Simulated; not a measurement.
# Ba12O11, PBE: a self-consistent calculation at fixed positions

Program: an electronic-structure code (development build), plane waves with its own PAW datasets. The cell is a crystal's, with a point defect. It was generated, and needn't be a real material.

## Input

Lengths are in Å, energies in eV and positions fractional. Keys for the starting density, mixing and convergence are left out.

```yaml
crystal:
  lattice:
    - [0.0, 5.5362983, 5.5362983]
    - [5.5362983, 0.0, 5.5362983]
    - [8.30444745, 8.30444745, 0.0]
  atoms:
    - { symbol: Ba, position: [0.0, 0.0, 0.0] }
    - { symbol: Ba, position: [0.0, 0.0, 0.333333333] }
    - { symbol: Ba, position: [0.0, 0.0, 0.666666667], spin: 0.1667 }
    - { symbol: Ba, position: [0.0, 0.5, 0.0], spin: 0.1667 }
    - { symbol: Ba, position: [0.0, 0.5, 0.333333333] }
    - { symbol: Ba, position: [0.0, 0.5, 0.666666667], spin: 0.1667 }
    - { symbol: Ba, position: [0.5, 0.0, 0.0], spin: 0.1667 }
    - { symbol: Ba, position: [0.5, 0.0, 0.333333333] }
    - { symbol: Ba, position: [0.5, 0.0, 0.666666667], spin: 0.1667 }
    - { symbol: Ba, position: [0.5, 0.5, 0.0], spin: 0.1667 }
    - { symbol: Ba, position: [0.5, 0.5, 0.333333333] }
    - { symbol: Ba, position: [0.5, 0.5, 0.666666667] }
    - { symbol: O, position: [0.25, 0.25, 0.166666667] }
    - { symbol: O, position: [0.25, 0.25, 0.5] }
    - { symbol: O, position: [0.25, 0.25, 0.833333333] }
    - { symbol: O, position: [0.25, 0.75, 0.166666667] }
    - { symbol: O, position: [0.25, 0.75, 0.5] }
    - { symbol: O, position: [0.25, 0.75, 0.833333333] }
    - { symbol: O, position: [0.75, 0.25, 0.166666667] }
    - { symbol: O, position: [0.75, 0.25, 0.5] }
    - { symbol: O, position: [0.75, 0.25, 0.833333333] }
    - { symbol: O, position: [0.75, 0.75, 0.166666667] }
    - { symbol: O, position: [0.75, 0.75, 0.5] }
kpoints:
  mp_grid: { grid: [3, 3, 2], shift: [0.0, 0.0, 0.5] }
magnetization:
  spin_polarized: true
scf:
  occupations: { method: fermi_dirac }
hamiltonian:
  pseudopotentials: { kind: paw }
  xc: pbe
basis:
  ecutwfc: 420
total_charge: 1
```

## Result

- Free energy: -77674.2815 eV per cell, -3377.1427 eV per atom (its zero depends on the PAW datasets)
- Energy extrapolated to zero smearing: -77674.2729 eV per cell
- Valence electrons: 185
- k-points at the start of the run: 6
- Spin: collinear
- Total spin moment of the cell: about 0.9 μB

Electrons near each atom are the smooth valence density's integral over a sphere (radii in Å: Ba 1.40, O 0.95). The spheres may overlap, only waves up to 11 Å⁻¹ are summed, and the values aren't ionic charges. The spin moments are the program's own, from other spheres that don't overlap.

| Atom | Electrons | Spin moment, μB |
|---|---|---|
| Ba 1 | 7.42 | 0.00 |
| Ba 2 | 7.41 | 0.00 |
| Ba 3 | 7.40 | 0.03 |
| Ba 4 | 7.40 | 0.03 |
| Ba 5 | 7.41 | 0.00 |
| Ba 6 | 7.40 | 0.03 |
| Ba 7 | 7.40 | 0.03 |
| Ba 8 | 7.41 | 0.00 |
| Ba 9 | 7.40 | 0.03 |
| Ba 10 | 7.40 | 0.03 |
| Ba 11 | 7.41 | 0.00 |
| Ba 12 | 7.42 | 0.00 |
| O 13 | 5.56 | 0.03 |
| O 14 | 5.56 | 0.03 |
| O 15 | 5.57 | 0.00 |
| O 16 | 5.57 | 0.00 |
| O 17 | 5.57 | 0.00 |
| O 18 | 5.57 | 0.00 |
| O 19 | 5.57 | 0.00 |
| O 20 | 5.57 | 0.00 |
| O 21 | 5.57 | 0.00 |
| O 22 | 5.57 | 0.00 |
| O 23 | 5.57 | 0.00 |

Long-wave Fourier components of the smooth valence density, as its integral over the cell times exp(-iG·r), in electrons:

| h k l | d, Å | Re | Im |
|---|---|---|---|
| 0 0 1 | 9.589 | -3.02 | -5.23 |
| 1 1 1 | 6.781 | 2.94 | 5.09 |
| 0 1 0 | 6.393 | 0.00 | -5.81 |
| 0 1 1 | 6.393 | 5.12 | -2.95 |
| 1 0 0 | 6.393 | 0.00 | -5.81 |
| 1 0 1 | 6.393 | 5.12 | -2.95 |
| 1 1 0 | 5.536 | 5.86 | 0.00 |
| 1 1 2 | 5.536 | -2.85 | 4.93 |
| 0 0 2 | 4.795 | 2.76 | -4.78 |
| 0 1 2 | 4.651 | 4.88 | 2.82 |
| 0 1 -1 | 4.651 | -4.77 | -2.75 |
| 1 0 2 | 4.651 | 4.88 | 2.82 |
| 1 0 -1 | 4.651 | -4.77 | -2.75 |
| 1 1 3 | 3.915 | -5.21 | 0.00 |

This state isn't known to be the ground state.
